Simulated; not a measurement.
# I6Tm2, PBE: a self-consistent calculation at fixed positions

Program: an electronic-structure code (development build), plane waves with its own PAW datasets. The cell is disordered. It was generated, and needn't be a real material.

## Input

Lengths are in Å, energies in eV and positions fractional. Keys for the starting density, mixing and convergence are left out.

```yaml
crystal:
  lattice:
    - [6.884965, 1.067546, -1.28601]
    - [1.175961, 5.85237, -0.409897]
    - [0.642313, 0.830087, 7.610172]
  atoms:
    - { symbol: I, position: [0.84459, 0.107406, 0.752525] }
    - { symbol: I, position: [0.946465, 0.957948, 0.357567] }
    - { symbol: I, position: [0.566276, 0.945958, 0.002913] }
    - { symbol: I, position: [0.529322, 0.38941, 0.230062] }
    - { symbol: I, position: [0.748631, 0.602953, 0.522069] }
    - { symbol: I, position: [0.388384, 0.579405, 0.825324] }
    - { symbol: Tm, position: [0.331222, 0.130856, 0.56661] }
    - { symbol: Tm, position: [0.017757, 0.44397, 0.122371] }
kpoints:
  mp_grid: { grid: [3, 3, 3], shift: [0.0, 0.5, 0.5] }
magnetization:
  spin_polarized: false
scf:
  occupations: { method: fermi_dirac }
  lower_state_search: "off"
hamiltonian:
  pseudopotentials: { kind: paw }
  xc: pbe
basis:
  ecutwfc: 420
```

## Result

- Free energy: -70903.2623 eV per cell, -8862.9078 eV per atom (its zero depends on the PAW datasets)
- Energy extrapolated to zero smearing: -70902.7975 eV per cell
- Valence electrons: 148
- k-points at the start of the run: 14
- Spin: not polarised

Electrons near each atom are the smooth valence density's integral over a sphere (radii in Å: I 1.40, Tm 1.40). The spheres may overlap, only waves up to 11 Å⁻¹ are summed, and the values aren't ionic charges.

| Atom | Electrons |
|---|---|
| I 1 | 15.06 |
| I 2 | 15.07 |
| I 3 | 15.05 |
| I 4 | 15.06 |
| I 5 | 15.06 |
| I 6 | 15.07 |
| Tm 7 | 20.67 |
| Tm 8 | 20.68 |

Long-wave Fourier components of the smooth valence density, as its integral over the cell times exp(-iG·r), in electrons:

| h k l | d, Å | Re | Im |
|---|---|---|---|
| 0 0 1 | 7.626 | -4.44 | -2.35 |
| 1 0 0 | 6.596 | -7.12 | 11.3 |
| 0 1 0 | 5.581 | -1.56 | -15.4 |
| 1 1 0 | 5.293 | -9.16 | 2.40 |
| 1 0 -1 | 5.280 | -11.0 | 14.9 |
| 1 0 1 | 4.741 | 1.61 | -15.7 |
| 0 1 1 | 4.708 | -19.0 | 20.0 |
| 1 1 -1 | 4.353 | -6.98 | 1.06 |
| 1 1 1 | 4.343 | 4.91 | 18.1 |
| 0 1 -1 | 4.324 | -12.7 | -11.7 |
| 0 0 2 | 3.813 | 2.39 | -15.5 |
| 1 -1 0 | 3.664 | 10.9 | 4.44 |
| 1 0 -2 | 3.468 | -1.17 | 1.52 |
| 1 -1 -1 | 3.467 | -19.6 | 39.8 |

This state isn't known to be the ground state.
